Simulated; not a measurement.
# Pb2Ti2O6, r2SCAN: a self-consistent calculation at fixed positions

Program: an electronic-structure code (development build), plane waves with its own PAW datasets. The cell matches entry 2107521 of the Crystallography Open Database, at 0.990 times its volume per atom.

## Input

Lengths are in Å, energies in eV and positions fractional. Keys for the starting density, mixing and convergence are left out.

```yaml
crystal:
  lattice:
    - [7.77243293, 0.0, 0.0]
    - [0.0, 3.88621647, 0.0]
    - [0.0, 0.0, 4.13608169]
  atoms:
    - { symbol: Pb, position: [0.0, 0.0, 0.0] }
    - { symbol: Pb, position: [0.5, 0.0, 0.0] }
    - { symbol: Ti, position: [0.25, 0.5, 0.5382] }
    - { symbol: Ti, position: [0.75, 0.5, 0.5382] }
    - { symbol: O, position: [0.25, 0.5, 0.113] }
    - { symbol: O, position: [0.75, 0.5, 0.113] }
    - { symbol: O, position: [0.25, 0.0, 0.615] }
    - { symbol: O, position: [0.75, 0.0, 0.615] }
    - { symbol: O, position: [0.0, 0.5, 0.615] }
    - { symbol: O, position: [0.5, 0.5, 0.615] }
kpoints:
  mp_grid: { grid: [3, 5, 4], shift: [0.5, 0.0, 0.5] }
magnetization:
  spin_polarized: true
scf:
  occupations: { method: gaussian, width: 0.1502 }
hamiltonian:
  pseudopotentials: { kind: paw }
  xc: r2scan
basis:
  ecutwfc: 500
```

## Result

- Free energy: -32271.7647 eV per cell, -3227.1765 eV per atom (its zero depends on the PAW datasets)
- Energy extrapolated to zero smearing: -32271.7647 eV per cell
- Valence electrons: 88
- k-points at the start of the run: 12
- Spin: collinear, with every site's spin moment under 0.01 μB

Electrons near each atom are the smooth valence density's integral over a sphere (radii in Å: Pb 1.40, Ti 1.40, O 0.95). The spheres may overlap, only waves up to 11 Å⁻¹ are summed, and the values aren't ionic charges.

| Atom | Electrons |
|---|---|
| Pb 1 | 11.83 |
| Pb 2 | 11.83 |
| Ti 3 | 12.07 |
| Ti 4 | 12.07 |
| O 5 | 5.74 |
| O 6 | 5.74 |
| O 7 | 5.76 |
| O 8 | 5.76 |
| O 9 | 5.76 |
| O 10 | 5.76 |

Long-wave Fourier components of the smooth valence density, as its integral over the cell times exp(-iG·r), in electrons:

| h k l | d, Å | Re | Im |
|---|---|---|---|
| 0 0 1 | 4.136 | -5.55 | 11.0 |
| 0 1 0 | 3.886 | -8.65 | 0.00 |
| 2 0 0 | 3.886 | -8.65 | 0.00 |
| 0 1 1 | 2.832 | 20.8 | 2.40 |
| 0 1 -1 | 2.832 | 20.8 | -2.40 |
| 2 0 1 | 2.832 | 20.8 | 2.40 |
| 2 0 -1 | 2.832 | 20.8 | -2.40 |
| 2 1 0 | 2.748 | 18.3 | 0.00 |
| 2 -1 0 | 2.748 | 18.3 | 0.00 |
| 2 1 1 | 2.289 | 16.2 | -11.7 |
| 2 1 -1 | 2.289 | 16.2 | 11.7 |
| 2 -1 1 | 2.289 | 16.2 | -11.7 |
| 2 -1 -1 | 2.289 | 16.2 | 11.7 |
| 0 0 2 | 2.068 | 20.4 | -23.7 |

This state isn't known to be the ground state.
